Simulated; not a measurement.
# CuNiPb2Mg2Dy2, r2SCAN +U: a self-consistent calculation at fixed positions

Program: an electronic-structure code (development build), plane waves with its own PAW datasets. The cell is a stack of two films. It was generated, and needn't be a real material.

## Input

Lengths are in Å, energies in eV and positions fractional. Keys for the starting density, mixing and convergence are left out.

```yaml
crystal:
  lattice:
    - [3.864686, -0.005948, 0.006452]
    - [-0.007958, 5.205772, -0.003665]
    - [0.015051, -0.00639, 9.0658]
  atoms:
    - { symbol: Cu, position: [0.008405, 0.716559, 0.07343] }
    - { symbol: Ni, position: [0.056638, 0.203835, 0.096433] }
    - { symbol: Pb, position: [0.530968, 0.955264, 0.191163] }
    - { symbol: Pb, position: [0.093807, 0.42482, 0.318406] }
    - { symbol: Mg, position: [0.244041, 0.481317, 0.560764] }
    - { symbol: Mg, position: [0.247646, 0.978081, 0.861599] }
    - { symbol: Dy, position: [0.68748, 0.964206, 0.564392] }
    - { symbol: Dy, position: [0.712254, 0.485185, 0.836161] }
kpoints:
  mp_grid: { grid: [5, 4, 2], shift: [0.5, 0.5, 0.0] }
magnetization:
  spin_polarized: false
scf:
  occupations: { method: gaussian, width: 0.0129 }
hamiltonian:
  pseudopotentials: { kind: paw }
  xc: r2scan
  hubbard:
    projectors: all-electron-ortho-atomic
    sites:
      - { species: Cu, l: d, u_eff: 2.44 }
      - { species: Dy, l: f, u_eff: 5.77 }
      - { species: Ni, l: d, u_eff: 5.55 }
basis:
  ecutwfc: 500
```

## Result

- Free energy: -61390.1661 eV per cell, -7673.7708 eV per atom (its zero depends on the PAW datasets)
- Energy extrapolated to zero smearing: -61390.1656 eV per cell
- Valence electrons: 125
- k-points at the start of the run: 20
- Spin: not polarised

Electrons near each atom are the smooth valence density's integral over a sphere (radii in Å: Cu 1.40, Ni 1.38, Pb 1.40, Mg 1.40, Dy 1.40). The spheres may overlap, only waves up to 11 Å⁻¹ are summed, and the values aren't ionic charges.

| Atom | Electrons |
|---|---|
| Cu 1 | 18.81 |
| Ni 2 | 18.11 |
| Pb 3 | 12.30 |
| Pb 4 | 12.31 |
| Mg 5 | 9.33 |
| Mg 6 | 9.08 |
| Dy 7 | 17.97 |
| Dy 8 | 17.99 |

Eigenvalues of the Hubbard occupation matrices (for one spin):

- Cu 1 3d: 0.97 0.97 0.98 0.99 0.99
- Ni 2 3d: 0.89 0.91 0.92 0.94 0.95
- Dy 7 4f: 0.00 0.00 0.98 0.99 0.99 0.99 1.00
- Dy 8 4f: 0.00 0.00 0.97 0.98 0.99 0.99 1.00

Long-wave Fourier components of the smooth valence density, as its integral over the cell times exp(-iG·r), in electrons:

| h k l | d, Å | Re | Im |
|---|---|---|---|
| 0 0 1 | 9.066 | 19.8 | -7.64 |
| 0 1 0 | 5.206 | 1.42 | 1.56 |
| 0 0 2 | 4.533 | 9.43 | -22.5 |
| 0 1 -1 | 4.517 | 2.28 | 8.96 |
| 0 1 1 | 4.512 | -4.96 | -3.37 |
| 1 0 0 | 3.865 | 20.2 | 2.62 |
| 1 0 1 | 3.559 | 7.99 | -23.4 |
| 1 0 -1 | 3.551 | 36.7 | 13.1 |
| 0 1 -2 | 3.421 | 2.31 | 28.9 |
| 0 1 2 | 3.416 | 12.7 | -15.1 |
| 1 -1 0 | 3.108 | -6.69 | 7.15 |
| 1 1 0 | 3.099 | -22.0 | -0.77 |
| 0 0 3 | 3.022 | -26.4 | 0.34 |
| 1 0 2 | 2.946 | 11.5 | -15.2 |

A later search on this cell and these settings reached a lower state, so the state above isn't the ground state.
